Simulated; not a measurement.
# LaB6, PBE: a self-consistent calculation at fixed positions

Program: an electronic-structure code (development build), plane waves with its own PAW datasets. The cell is disordered. It was generated, and needn't be a real material.

## Input

Lengths are in Å, energies in eV and positions fractional. Keys for the starting density, mixing and convergence are left out.

```yaml
crystal:
  lattice:
    - [3.825084, 0.523528, 0.383905]
    - [0.654081, 4.621198, 0.970985]
    - [-0.613257, -1.208756, 4.29713]
  atoms:
    - { symbol: La, position: [0.103084, 0.671668, 0.285313] }
    - { symbol: B, position: [0.496428, 0.773897, 0.872359] }
    - { symbol: B, position: [0.789913, 0.309989, 0.48541] }
    - { symbol: B, position: [0.359935, 0.116943, 0.344646] }
    - { symbol: B, position: [0.6758, 0.021604, 0.677508] }
    - { symbol: B, position: [0.089706, 0.103932, 0.943378] }
    - { symbol: B, position: [0.620822, 0.369367, 0.92033] }
kpoints:
  mp_grid: { grid: [5, 4, 4], shift: [0.0, 0.5, 0.5] }
magnetization:
  spin_polarized: false
scf:
  occupations: { method: fermi_dirac }
  lower_state_search: "off"
hamiltonian:
  pseudopotentials: { kind: paw }
  xc: pbe
basis:
  ecutwfc: 420
```

## Result

- Free energy: -7180.4966 eV per cell, -1025.7852 eV per atom (its zero depends on the PAW datasets)
- Energy extrapolated to zero smearing: -7180.4559 eV per cell
- Valence electrons: 29
- k-points at the start of the run: 40
- Spin: not polarised

Electrons near each atom are the smooth valence density's integral over a sphere (radii in Å: La 1.40, B 1.15). The spheres may overlap, only waves up to 11 Å⁻¹ are summed, and the values aren't ionic charges.

| Atom | Electrons |
|---|---|
| La 1 | 8.47 |
| B 2 | 2.79 |
| B 3 | 2.62 |
| B 4 | 2.69 |
| B 5 | 3.05 |
| B 6 | 2.69 |
| B 7 | 2.80 |

Long-wave Fourier components of the smooth valence density, as its integral over the cell times exp(-iG·r), in electrons:

| h k l | d, Å | Re | Im |
|---|---|---|---|
| 0 1 0 | 4.558 | 0.16 | 1.68 |
| 0 0 1 | 4.483 | -0.40 | -3.44 |
| 1 0 0 | 3.712 | 1.31 | -1.15 |
| 1 1 0 | 3.382 | 1.84 | 2.14 |
| 0 1 -1 | 3.307 | -2.89 | -2.38 |
| 0 1 1 | 3.096 | 2.75 | 2.92 |
| 1 0 -1 | 2.939 | 3.27 | 3.35 |
| 1 1 -1 | 2.837 | -2.24 | -2.91 |
| 1 0 1 | 2.786 | -4.83 | -4.14 |
| 1 1 1 | 2.581 | 3.74 | -1.45 |
| 1 -1 0 | 2.548 | -3.31 | -1.41 |
| 0 2 0 | 2.279 | -1.38 | -1.80 |
| 1 2 0 | 2.244 | -3.18 | -1.25 |
| 0 0 2 | 2.242 | -0.97 | 2.88 |

This state isn't known to be the ground state.
